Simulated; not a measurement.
# Au4Sn6Rb, a composed functional: a self-consistent calculation at fixed positions

Program: an electronic-structure code (development build), plane waves with its own PAW datasets. The cell is a known structure type with other elements put in, then strained and with its atoms displaced. It was generated, and needn't be a real material.

## Input

Lengths are in Å, energies in eV and positions fractional. Keys for the starting density, mixing and convergence are left out.

```yaml
crystal:
  lattice:
    - [8.327996, 0.087722, -0.018573]
    - [-4.088029, 7.100225, 0.047327]
    - [-0.010312, 0.024389, 4.532677]
  atoms:
    - { symbol: Au, position: [0.324349, 0.70207, 0.081111] }
    - { symbol: Au, position: [0.828184, 0.221647, 0.490587] }
    - { symbol: Au, position: [0.457698, 0.20173, 0.529401] }
    - { symbol: Au, position: [0.786098, 0.591567, 0.474536] }
    - { symbol: Sn, position: [0.128221, 0.793137, 0.448273] }
    - { symbol: Sn, position: [0.627229, 0.807928, 0.524276] }
    - { symbol: Sn, position: [0.179955, 0.409616, 0.518166] }
    - { symbol: Sn, position: [0.484629, 0.430076, 0.892056] }
    - { symbol: Sn, position: [0.926207, 0.459702, 0.031793] }
    - { symbol: Sn, position: [0.589854, 0.093305, 0.096278] }
    - { symbol: Rb, position: [0.010488, 0.010416, 0.93231] }
kpoints:
  mp_grid: { grid: [3, 3, 4], shift: [0.5, 0.5, 0.5] }
magnetization:
  spin_polarized: false
scf:
  occupations: { method: fermi_dirac, width: 0.0993 }
  lower_state_search: "off"
hamiltonian:
  pseudopotentials: { kind: paw }
  xc: { exchange: r2scan, correlation: pbesol }
basis:
  ecutwfc: 500
```

## Result

- Free energy: -92278.9980 eV per cell, -8388.9998 eV per atom (its zero depends on the PAW datasets)
- Energy extrapolated to zero smearing: -92278.9283 eV per cell
- Valence electrons: 169
- k-points at the start of the run: 18
- Spin: not polarised

Electrons near each atom are the smooth valence density's integral over a sphere (radii in Å: Au 1.40, Sn 1.40, Rb 1.40). The spheres may overlap, only waves up to 11 Å⁻¹ are summed, and the values aren't ionic charges.

| Atom | Electrons |
|---|---|
| Au 1 | 17.87 |
| Au 2 | 18.12 |
| Au 3 | 18.01 |
| Au 4 | 18.02 |
| Sn 5 | 12.32 |
| Sn 6 | 12.18 |
| Sn 7 | 12.27 |
| Sn 8 | 12.31 |
| Sn 9 | 12.29 |
| Sn 10 | 12.38 |
| Rb 11 | 7.53 |

Long-wave Fourier components of the smooth valence density, as its integral over the cell times exp(-iG·r), in electrons:

| h k l | d, Å | Re | Im |
|---|---|---|---|
| 1 0 0 | 7.261 | -11.5 | 11.3 |
| 0 1 0 | 7.143 | -19.5 | -6.46 |
| 1 -1 0 | 7.128 | -25.6 | -4.98 |
| 0 0 1 | 4.532 | -30.1 | -7.47 |
| 1 1 0 | 4.172 | 3.46 | 8.57 |
| 2 -1 0 | 4.163 | -1.73 | 2.95 |
| 1 -2 0 | 4.096 | -2.09 | -3.29 |
| 1 0 1 | 3.847 | -6.94 | -21.0 |
| 0 1 1 | 3.846 | 9.83 | 5.28 |
| 1 0 -1 | 3.842 | -6.47 | -13.1 |
| 1 -1 -1 | 3.841 | -10.2 | -11.0 |
| 1 -1 1 | 3.809 | -5.80 | 33.8 |
| 0 1 -1 | 3.808 | -11.8 | 10.7 |
| 2 0 0 | 3.631 | 1.22 | 9.27 |

This state isn't known to be the ground state.
